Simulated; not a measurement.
# B2PrNi2, a composed functional: a self-consistent calculation at fixed positions

Program: an electronic-structure code (development build), plane waves with its own PAW datasets. The cell is a known structure type with other elements put in, then strained and with its atoms displaced. It was generated, and needn't be a real material.

## Input

Lengths are in Å, energies in eV and positions fractional. Keys for the starting density, mixing and convergence are left out.

```yaml
crystal:
  lattice:
    - [-0.016562, 3.82851, 0.005634]
    - [3.842852, -0.016562, -0.014957]
    - [1.930385, 1.89948, -4.395743]
  atoms:
    - { symbol: B, position: [0.367617, 0.37153, 0.241884] }
    - { symbol: B, position: [0.663179, 0.611708, 0.731787] }
    - { symbol: Pr, position: [0.021302, 0.992919, 0.007236] }
    - { symbol: Ni, position: [0.748572, 0.264295, 0.485576] }
    - { symbol: Ni, position: [0.276037, 0.734379, 0.496174] }
kpoints:
  mp_grid: { grid: [5, 5, 4], shift: [0.0, 0.5, 0.0] }
magnetization:
  spin_polarized: false
scf:
  occupations: { method: fermi_dirac }
  lower_state_search: standard
hamiltonian:
  pseudopotentials: { kind: paw }
  xc: { exchange: r2scan, correlation: pbe }
basis:
  ecutwfc: 500
```

## Result

- Free energy: -18950.4123 eV per cell, -3790.0825 eV per atom (its zero depends on the PAW datasets)
- Energy extrapolated to zero smearing: -18950.2570 eV per cell
- Valence electrons: 55
- k-points at the start of the run: 51
- Spin: not polarised

Electrons near each atom are the smooth valence density's integral over a sphere (radii in Å: B 1.15, Pr 1.40, Ni 1.38). The spheres may overlap, only waves up to 11 Å⁻¹ are summed, and the values aren't ionic charges.

| Atom | Electrons |
|---|---|
| B 1 | 2.67 |
| B 2 | 2.67 |
| Pr 3 | 10.47 |
| Ni 4 | 17.97 |
| Ni 5 | 17.96 |

Long-wave Fourier components of the smooth valence density, as its integral over the cell times exp(-iG·r), in electrons:

| h k l | d, Å | Re | Im |
|---|---|---|---|
| 0 0 1 | 4.391 | -22.9 | -2.20 |
| 0 1 1 | 3.530 | 6.37 | -0.22 |
| 1 0 0 | 3.513 | 2.21 | -0.53 |
| 0 1 0 | 3.510 | 1.55 | 0.15 |
| 1 0 1 | 3.506 | 7.50 | -1.26 |
| 1 -1 0 | 2.724 | -18.6 | 0.89 |
| 1 1 1 | 2.700 | -19.0 | -0.12 |
| 0 1 2 | 2.337 | 4.06 | 0.03 |
| 1 0 -1 | 2.329 | 5.97 | -0.71 |
| 1 -1 -1 | 2.323 | 26.1 | -3.58 |
| 1 0 2 | 2.322 | 0.80 | -0.84 |
| 0 1 -1 | 2.320 | 7.50 | 0.12 |
| 1 -1 1 | 2.307 | 26.3 | -1.31 |
| 1 1 2 | 2.304 | 26.7 | 0.37 |

This state isn't known to be the ground state.
